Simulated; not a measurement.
# Cd4Ir2, RPBE: a self-consistent calculation at fixed positions

Program: an electronic-structure code (development build), plane waves with its own PAW datasets. The cell is a known structure type with other elements put in, at an estimated volume. It was generated, and needn't be a real material.

## Input

Lengths are in Å, energies in eV and positions fractional. Keys for the starting density, mixing and convergence are left out.

```yaml
crystal:
  lattice:
    - [-3.24433683, 3.24433683, 2.76306343]
    - [3.24433683, -3.24433683, 2.76306343]
    - [3.24433683, 3.24433683, -2.76306343]
  atoms:
    - { symbol: Cd, position: [0.658, 0.158, 0.816] }
    - { symbol: Cd, position: [0.158, 0.342, 0.5] }
    - { symbol: Cd, position: [0.342, 0.842, 0.184] }
    - { symbol: Cd, position: [0.842, 0.658, 0.5] }
    - { symbol: Ir, position: [0.25, 0.25, 0.0], spin: 1, spin_axis: [0.60575, 0.60575, -0.51589] }
    - { symbol: Ir, position: [0.75, 0.75, 0.0], spin: -1, spin_axis: [0.60575, 0.60575, -0.51589] }
kpoints:
  mp_grid: { grid: [4, 4, 4], shift: [0.5, 0.5, 0.5] }
magnetization:
  noncollinear: true
  spin_orbit: false
scf:
  occupations: { method: fermi_dirac, width: 0.0418 }
hamiltonian:
  pseudopotentials: { kind: paw }
  xc: rpbe
basis:
  ecutwfc: 420
```

## Result

- Free energy: -56947.5145 eV per cell, -9491.2524 eV per atom (its zero depends on the PAW datasets)
- Energy extrapolated to zero smearing: -56947.5043 eV per cell
- Valence electrons: 114
- k-points at the start of the run: 64 (the crystal's symmetry wasn't imposed)
- Spin: spinor wavefunctions
- Total spin moment of the cell: about (-0.4, -0.4, 0.4) μB

Electrons near each atom are the smooth valence density's integral over a sphere (radii in Å: Cd 1.40, Ir 1.40). The spheres may overlap, only waves up to 11 Å⁻¹ are summed, and the values aren't ionic charges. The spin moments are the program's own, under a smooth weight round each atom that overlaps its neighbours', so an atom can show some of a neighbour's spin and they needn't add up to the total.

| Atom | Electrons | Spin moment (x, y, z), μB |
|---|---|---|
| Cd 1 | 18.81 | 0.00, 0.00, 0.00 |
| Cd 2 | 18.81 | 0.00, 0.00, 0.00 |
| Cd 3 | 18.81 | 0.00, 0.00, 0.00 |
| Cd 4 | 18.81 | 0.00, 0.00, 0.00 |
| Ir 5 | 15.94 | -0.18, -0.18, 0.15 |
| Ir 6 | 15.94 | -0.18, -0.18, 0.15 |

Long-wave Fourier components of the smooth valence density, as its integral over the cell times exp(-iG·r), in electrons:

| h k l | d, Å | Re | Im |
|---|---|---|---|
| 1 -1 0 | 4.588 | 7.10 | 0.00 |
| 0 0 1 | 4.588 | 7.10 | 0.00 |
| 1 -1 -1 | 3.244 | -1.40 | 0.00 |
| 1 -1 1 | 3.244 | -1.40 | 0.00 |
| 1 1 -1 | 2.763 | 32.5 | 0.00 |
| 0 1 1 | 2.569 | 36.7 | 0.00 |
| 0 1 -2 | 2.569 | -36.7 | 0.00 |
| 1 0 1 | 2.569 | -36.7 | 0.00 |
| 1 0 -2 | 2.569 | 36.7 | 0.00 |
| 1 -2 0 | 2.569 | -36.7 | 0.00 |
| 1 -2 1 | 2.569 | 36.7 | 0.00 |
| 2 -1 0 | 2.569 | 36.7 | 0.00 |
| 2 -1 -1 | 2.569 | -36.7 | 0.00 |
| 0 2 -1 | 2.367 | -28.2 | 0.00 |

This state isn't known to be the ground state.
